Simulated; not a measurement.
# Rh2Pt, r2SCAN: a self-consistent calculation at fixed positions

Program: an electronic-structure code (development build), plane waves with its own PAW datasets. The cell is a known structure type with other elements put in, at an estimated volume. It was generated, and needn't be a real material.

## Input

Lengths are in Å, energies in eV and positions fractional. Keys for the starting density, mixing and convergence are left out.

```yaml
crystal:
  lattice:
    - [1.61081, 2.790003, 0.0]
    - [-1.61081, 2.790003, 0.0]
    - [0.0, 0.0, 4.177886]
  atoms:
    - { symbol: Rh, position: [0.3333, 0.3334, 0.254] }
    - { symbol: Rh, position: [0.6667, 0.6666, 0.746] }
    - { symbol: Pt, position: [0.0, 0.0, 0.0] }
kpoints:
  mp_grid: { grid: [6, 6, 4], shift: [0.0, 0.0, 0.5] }
magnetization:
  spin_polarized: false
scf:
  occupations: { method: fermi_dirac, width: 0.0448 }
  lower_state_search: "off"
hamiltonian:
  pseudopotentials: { kind: paw }
  xc: r2scan
basis:
  ecutwfc: 500
```

## Result

- Free energy: -25356.6325 eV per cell, -8452.2108 eV per atom (its zero depends on the PAW datasets)
- Energy extrapolated to zero smearing: -25356.6233 eV per cell
- Valence electrons: 52
- k-points at the start of the run: 42
- Spin: not polarised

Electrons near each atom are the smooth valence density's integral over a sphere (radii in Å: Rh 1.40, Pt 1.40). The spheres may overlap, only waves up to 11 Å⁻¹ are summed, and the values aren't ionic charges.

| Atom | Electrons |
|---|---|
| Rh 1 | 17.77 |
| Rh 2 | 17.77 |
| Pt 3 | 19.39 |

Long-wave Fourier components of the smooth valence density, as its integral over the cell times exp(-iG·r), in electrons:

| h k l | d, Å | Re | Im |
|---|---|---|---|
| 0 0 1 | 4.178 | 13.0 | 0.00 |
| 1 1 0 | 2.790 | 0.02 | 0.00 |
| 1 0 0 | 2.790 | 0.02 | 0.00 |
| 0 1 1 | 2.320 | -6.08 | 0.00 |
| 0 1 -1 | 2.320 | 22.6 | 0.00 |
| 1 0 1 | 2.320 | -6.08 | 0.00 |
| 1 0 -1 | 2.320 | 22.6 | 0.00 |
| 1 1 1 | 2.320 | 22.6 | 0.00 |
| 1 1 -1 | 2.320 | -6.08 | 0.00 |
| 0 0 2 | 2.089 | -7.39 | 0.00 |
| 0 1 2 | 1.672 | 9.62 | 0.00 |
| 0 1 -2 | 1.672 | 8.95 | 0.00 |
| 1 0 2 | 1.672 | 9.62 | 0.00 |
| 1 0 -2 | 1.672 | 8.95 | 0.00 |

This state isn't known to be the ground state.
